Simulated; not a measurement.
# PLiS4Ag, PBE with spin-orbit coupling: a self-consistent calculation at fixed positions

Program: an electronic-structure code (development build), plane waves with its own PAW datasets. The cell is a known structure type with other elements put in, then strained and with its atoms displaced. It was generated, and needn't be a real material.

## Input

Lengths are in Å, energies in eV and positions fractional. Keys for the starting density, mixing and convergence are left out.

```yaml
crystal:
  lattice:
    - [0.023645, 5.679395, 0.052565]
    - [6.065146, 0.023645, 0.06355]
    - [2.995033, 2.810689, -4.610061]
  atoms:
    - { symbol: P, position: [0.710544, 0.248409, 0.525717] }
    - { symbol: Li, position: [0.51243, 0.495125, 0.005513] }
    - { symbol: S, position: [0.402612, 0.939385, 0.726711] }
    - { symbol: S, position: [0.111072, 0.14046, 0.272231] }
    - { symbol: S, position: [0.856773, 0.3379, 0.739469] }
    - { symbol: S, position: [0.639371, 0.575082, 0.29236] }
    - { symbol: Ag, position: [0.004889, 0.008988, 0.010246] }
kpoints:
  mp_grid: { grid: [4, 4, 4], shift: [0.5, 0.5, 0.5] }
magnetization:
  noncollinear: true
  spin_orbit: true
scf:
  occupations: { method: fermi_dirac }
hamiltonian:
  pseudopotentials: { kind: paw_fr }
  xc: pbe
basis:
  ecutwfc: 420
```

## Result

- Free energy: -12163.5124 eV per cell, -1737.6446 eV per atom (its zero depends on the PAW datasets)
- Energy extrapolated to zero smearing: -12163.4317 eV per cell
- Valence electrons: 51
- k-points at the start of the run: 32
- Spin: spinor wavefunctions, with every site's spin moment under 0.01 μB

Electrons near each atom are the smooth valence density's integral over a sphere (radii in Å: P 1.39, Li 1.40, S 1.32, Ag 1.40). The spheres may overlap, only waves up to 11 Å⁻¹ are summed, and the values aren't ionic charges.

| Atom | Electrons |
|---|---|
| P 1 | 5.34 |
| Li 2 | 2.76 |
| S 3 | 5.52 |
| S 4 | 5.21 |
| S 5 | 5.43 |
| S 6 | 5.48 |
| Ag 7 | 18.23 |

Long-wave Fourier components of the smooth valence density, as its integral over the cell times exp(-iG·r), in electrons:

| h k l | d, Å | Re | Im |
|---|---|---|---|
| 0 1 0 | 5.134 | 14.5 | -7.99 |
| 0 1 1 | 5.037 | 15.1 | 4.04 |
| 1 0 0 | 4.890 | 12.6 | 4.24 |
| 1 0 1 | 4.813 | 13.9 | -6.20 |
| 0 0 1 | 4.667 | 12.2 | -0.51 |
| 1 1 1 | 4.161 | 13.7 | -2.06 |
| 1 -1 0 | 4.129 | 14.3 | -1.77 |
| 1 1 0 | 3.149 | 16.6 | -11.3 |
| 1 -1 1 | 3.094 | 15.7 | -10.8 |
| 1 -1 -1 | 3.090 | 16.1 | 12.4 |
| 1 1 2 | 3.064 | 17.1 | 7.08 |
| 0 2 1 | 3.032 | 6.68 | -2.25 |
| 2 0 1 | 2.839 | 6.08 | -0.65 |
| 0 1 -1 | 2.792 | 9.63 | -0.38 |

This state isn't known to be the ground state.
